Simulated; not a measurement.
# SnF4, B3LYP: a self-consistent calculation at fixed positions

Program: an electronic-structure code (development build), plane waves with its own PAW datasets. The cell matches entry 1528582 of the Crystallography Open Database, at 1.030 times its volume per atom.

## Input

Lengths are in Å, energies in eV and positions fractional. Keys for the starting density, mixing and convergence are left out.

```yaml
crystal:
  lattice:
    - [0.0, 4.090191, 0.0]
    - [4.090191, 0.0, 0.0]
    - [2.045095, 2.045095, -4.004347]
  atoms:
    - { symbol: Sn, position: [0.0, 0.0, 0.0] }
    - { symbol: F, position: [0.237, 0.237, 0.526] }
    - { symbol: F, position: [0.763, 0.763, 0.474] }
    - { symbol: F, position: [0.5, 0.0, 0.0] }
    - { symbol: F, position: [0.0, 0.5, 0.0] }
kpoints:
  mp_grid: { grid: [3, 3, 3], shift: [0, 0, 0] }
magnetization:
  spin_polarized: false
scf:
  occupations: { method: fermi_dirac }
hamiltonian:
  pseudopotentials: { kind: paw }
  xc: b3lyp
basis:
  ecutwfc: 420
```

## Result

The hybrid ran on the mesh above. Its free energy and density were then corrected to a 5×5×5 mesh, by adding the change that a BLYP run showed between the two meshes.

- Free energy: -9283.0297 eV per cell, -1856.6059 eV per atom (its zero depends on the PAW datasets)
- Valence electrons: 42
- k-points at the start of the run: 6
- Spin: not polarised

Electrons near each atom are the smooth valence density's integral over a sphere (radii in Å: Sn 1.40, F 0.96). The spheres may overlap, only waves up to 11 Å⁻¹ are summed, and the values aren't ionic charges.

| Atom | Electrons |
|---|---|
| Sn 1 | 12.70 |
| F 2 | 6.75 |
| F 3 | 6.75 |
| F 4 | 6.79 |
| F 5 | 6.79 |

Long-wave Fourier components of the smooth valence density, as its integral over the cell times exp(-iG·r), in electrons:

| h k l | d, Å | Re | Im |
|---|---|---|---|
| 0 0 1 | 4.004 | 9.56 | 0.00 |
| 0 1 0 | 3.643 | 10.1 | 0.00 |
| 0 1 1 | 3.643 | 10.1 | 0.00 |
| 1 0 0 | 3.643 | 10.1 | 0.00 |
| 1 0 1 | 3.643 | 10.1 | 0.00 |
| 1 1 1 | 2.892 | 7.76 | 0.00 |
| 1 -1 0 | 2.892 | 7.76 | 0.00 |
| 1 1 0 | 2.345 | -12.1 | 0.00 |
| 1 -1 1 | 2.345 | -12.1 | 0.00 |
| 1 -1 -1 | 2.345 | -12.1 | 0.00 |
| 1 1 2 | 2.345 | -12.1 | 0.00 |
| 0 1 2 | 2.236 | 3.85 | 0.00 |
| 0 1 -1 | 2.236 | 3.85 | 0.00 |
| 1 0 2 | 2.236 | 3.85 | 0.00 |

This state isn't known to be the ground state.
